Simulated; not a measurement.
# B2Ru3Sm, PBE: a self-consistent calculation at fixed positions

Program: an electronic-structure code (development build), plane waves with its own PAW datasets. The cell is disordered. It was generated, and needn't be a real material.

## Input

Lengths are in Å, energies in eV and positions fractional. Keys for the starting density, mixing and convergence are left out.

```yaml
crystal:
  lattice:
    - [3.705242, 0.023657, 0.326921]
    - [0.241588, 4.8011, -0.385644]
    - [-0.711351, 0.276618, 4.620716]
  atoms:
    - { symbol: B, position: [0.346221, 0.187636, 0.315483] }
    - { symbol: B, position: [0.969301, 0.421519, 0.314852] }
    - { symbol: Ru, position: [0.76704, 0.328431, 0.816825] }
    - { symbol: Ru, position: [0.847019, 0.002496, 0.221131] }
    - { symbol: Ru, position: [0.454654, 0.607396, 0.241052] }
    - { symbol: Sm, position: [0.147277, 0.801878, 0.731521] }
kpoints:
  mp_grid: { grid: [5, 4, 4], shift: [0.5, 0.0, 0.5] }
magnetization:
  spin_polarized: false
scf:
  occupations: { method: fermi_dirac }
  lower_state_search: "off"
hamiltonian:
  pseudopotentials: { kind: paw }
  xc: pbe
basis:
  ecutwfc: 420
```

## Result

- Free energy: -26186.7254 eV per cell, -4364.4542 eV per atom (its zero depends on the PAW datasets)
- Energy extrapolated to zero smearing: -26186.3989 eV per cell
- Valence electrons: 70
- k-points at the start of the run: 40
- Spin: not polarised

Electrons near each atom are the smooth valence density's integral over a sphere (radii in Å: B 1.15, Ru 1.40, Sm 1.40). The spheres may overlap, only waves up to 11 Å⁻¹ are summed, and the values aren't ionic charges.

| Atom | Electrons |
|---|---|
| B 1 | 3.07 |
| B 2 | 3.22 |
| Ru 3 | 15.10 |
| Ru 4 | 15.72 |
| Ru 5 | 15.66 |
| Sm 6 | 14.04 |

Long-wave Fourier components of the smooth valence density, as its integral over the cell times exp(-iG·r), in electrons:

| h k l | d, Å | Re | Im |
|---|---|---|---|
| 0 1 0 | 4.815 | -0.53 | 4.94 |
| 0 0 1 | 4.672 | 5.15 | -5.75 |
| 1 0 0 | 3.708 | 3.87 | 7.97 |
| 0 1 -1 | 3.395 | -4.52 | -0.70 |
| 0 1 1 | 3.313 | 3.23 | -6.58 |
| 1 1 0 | 3.008 | 28.5 | 0.88 |
| 1 0 -1 | 2.998 | -2.31 | -3.07 |
| 1 -1 0 | 2.873 | -3.26 | 4.29 |
| 1 0 1 | 2.819 | 2.30 | 14.8 |
| 1 1 -1 | 2.609 | -1.00 | -3.41 |
| 1 -1 -1 | 2.485 | -22.2 | 20.3 |
| 1 1 1 | 2.456 | 8.49 | 1.20 |
| 1 -1 1 | 2.411 | 18.8 | -17.3 |
| 0 2 0 | 2.408 | -0.27 | 2.76 |

This state isn't known to be the ground state.
